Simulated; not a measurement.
# I2Na4O, r2SCAN: a self-consistent calculation at fixed positions

Program: an electronic-structure code (development build), plane waves with its own PAW datasets. The cell matches entry 7223668 of the Crystallography Open Database, at 0.989 times its volume per atom.

## Input

Lengths are in Å, energies in eV and positions fractional. Keys for the starting density, mixing and convergence are left out.

```yaml
crystal:
  lattice:
    - [-2.32963025, 2.32963025, 7.9796187]
    - [2.32963025, -2.32963025, 7.9796187]
    - [2.32963025, 2.32963025, -7.9796187]
  atoms:
    - { symbol: I, position: [0.357, 0.357, 0.0] }
    - { symbol: I, position: [0.643, 0.643, 0.0] }
    - { symbol: Na, position: [0.155, 0.155, 0.0] }
    - { symbol: Na, position: [0.845, 0.845, 0.0] }
    - { symbol: Na, position: [0.5, 0.0, 0.5] }
    - { symbol: Na, position: [0.0, 0.5, 0.5] }
    - { symbol: O, position: [0.0, 0.0, 0.0] }
kpoints:
  mp_grid: { grid: [4, 4, 6], shift: [0.0, 0.0, 0.0] }
magnetization:
  spin_polarized: false
scf:
  occupations: { method: fermi_dirac, width: 0.0345 }
  lower_state_search: "off"
hamiltonian:
  pseudopotentials: { kind: paw }
  xc: r2scan
basis:
  ecutwfc: 500
```

## Result

- Free energy: -21586.4999 eV per cell, -3083.7857 eV per atom (its zero depends on the PAW datasets)
- Energy extrapolated to zero smearing: -21586.4999 eV per cell
- Valence electrons: 76
- k-points at the start of the run: 34
- Spin: not polarised

Electrons near each atom are the smooth valence density's integral over a sphere (radii in Å: I 1.40, Na 1.40, O 0.95). The spheres may overlap, only waves up to 11 Å⁻¹ are summed, and the values aren't ionic charges.

| Atom | Electrons |
|---|---|
| I 1 | 15.17 |
| I 2 | 15.17 |
| Na 3 | 8.22 |
| Na 4 | 8.22 |
| Na 5 | 8.37 |
| Na 6 | 8.37 |
| O 7 | 5.59 |

Long-wave Fourier components of the smooth valence density, as its integral over the cell times exp(-iG·r), in electrons:

| h k l | d, Å | Re | Im |
|---|---|---|---|
| 1 1 -1 | 7.980 | 9.74 | 0.00 |
| 0 1 0 | 4.473 | -2.27 | 0.00 |
| 0 1 -1 | 4.473 | -2.27 | 0.00 |
| 1 0 0 | 4.473 | -2.27 | 0.00 |
| 1 0 -1 | 4.473 | -2.27 | 0.00 |
| 2 2 -2 | 3.990 | -12.9 | 0.00 |
| 2 1 -2 | 3.505 | 12.2 | 0.00 |
| 1 2 -2 | 3.505 | 12.2 | 0.00 |
| 1 2 -1 | 3.505 | 12.2 | 0.00 |
| 2 1 -1 | 3.505 | 12.2 | 0.00 |
| 0 0 1 | 3.295 | 26.8 | 0.00 |
| 1 -1 0 | 3.295 | 26.8 | 0.00 |
| 2 0 -1 | 3.045 | -18.2 | 0.00 |
| 0 2 -1 | 3.045 | -18.2 | 0.00 |

This state isn't known to be the ground state.
